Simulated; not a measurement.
# NS2Cl6Sb, a composed functional: a self-consistent calculation at fixed positions

Program: an electronic-structure code (development build), plane waves with its own PAW datasets. The cell matches entry 4344270 of the Crystallography Open Database, at 1.024 times its volume per atom.

## Input

Lengths are in Å, energies in eV and positions fractional. Keys for the starting density, mixing and convergence are left out.

```yaml
crystal:
  lattice:
    - [0.0, 0.0, 7.127377]
    - [4.687234, -4.020365, 3.563689]
    - [4.687234, 4.020365, -3.563689]
  atoms:
    - { symbol: "N", position: [0.0, 0.5, 0.5] }
    - { symbol: S, position: [0.1834, 0.3166, 0.6834] }
    - { symbol: S, position: [0.8166, 0.6834, 0.3166] }
    - { symbol: Cl, position: [0.2947, 0.7053, 0.2947] }
    - { symbol: Cl, position: [0.7053, 0.2947, 0.7053] }
    - { symbol: Sb, position: [0.0, 0.0, 0.0] }
    - { symbol: Cl, position: [0.2389, 0.1778, 0.1778] }
    - { symbol: Cl, position: [0.2389, 0.8222, 0.8222] }
    - { symbol: Cl, position: [0.7611, 0.1778, 0.1778] }
    - { symbol: Cl, position: [0.7611, 0.8222, 0.8222] }
kpoints:
  mp_grid: { grid: [2, 2, 2], shift: [0, 0, 0] }
magnetization:
  spin_polarized: false
scf:
  occupations: { method: fermi_dirac, width: 0.0149 }
hamiltonian:
  pseudopotentials: { kind: paw }
  xc:
    exchange: pbe
    correlation: pbe
    exx: { coeff: 0.153, omega: 0.163 }
basis:
  ecutwfc: 420
```

## Result

The hybrid ran on the mesh above. Its free energy and density were then corrected to a 4×3×3 mesh, by adding the change that a PBE run showed between the two meshes.

- Free energy: -15158.0062 eV per cell, -1515.8006 eV per atom (its zero depends on the PAW datasets)
- Valence electrons: 74
- k-points at the start of the run: 5
- Spin: not polarised

Electrons near each atom are the smooth valence density's integral over a sphere (radii in Å: N 1.02, S 1.32, Cl 1.28, Sb 1.40). The spheres may overlap, only waves up to 11 Å⁻¹ are summed, and the values aren't ionic charges.

| Atom | Electrons |
|---|---|
| N 1 | 5.48 |
| S 2 | 5.90 |
| S 3 | 5.90 |
| Cl 4 | 6.23 |
| Cl 5 | 6.23 |
| Sb 6 | 13.22 |
| Cl 7 | 6.22 |
| Cl 8 | 6.22 |
| Cl 9 | 6.22 |
| Cl 10 | 6.22 |

Long-wave Fourier components of the smooth valence density, as its integral over the cell times exp(-iG·r), in electrons:

| h k l | d, Å | Re | Im |
|---|---|---|---|
| 0 0 1 | 6.103 | 11.5 | 0.00 |
| 0 1 0 | 6.103 | 11.5 | 0.00 |
| 1 0 -1 | 5.674 | 11.2 | 0.00 |
| 1 1 0 | 5.674 | 11.2 | 0.00 |
| 1 0 0 | 5.334 | 18.4 | 0.00 |
| 1 1 -1 | 5.334 | 18.4 | 0.00 |
| 0 1 1 | 4.687 | 21.0 | 0.00 |
| 0 1 -1 | 4.020 | 20.4 | 0.00 |
| 2 1 -1 | 3.564 | 11.1 | 0.00 |
| 1 0 -2 | 3.521 | 12.8 | 0.00 |
| 1 1 1 | 3.521 | 12.8 | 0.00 |
| 1 -1 -1 | 3.521 | 12.8 | 0.00 |
| 1 2 0 | 3.521 | 12.8 | 0.00 |
| 1 0 1 | 3.280 | 3.20 | 0.00 |

This state isn't known to be the ground state.
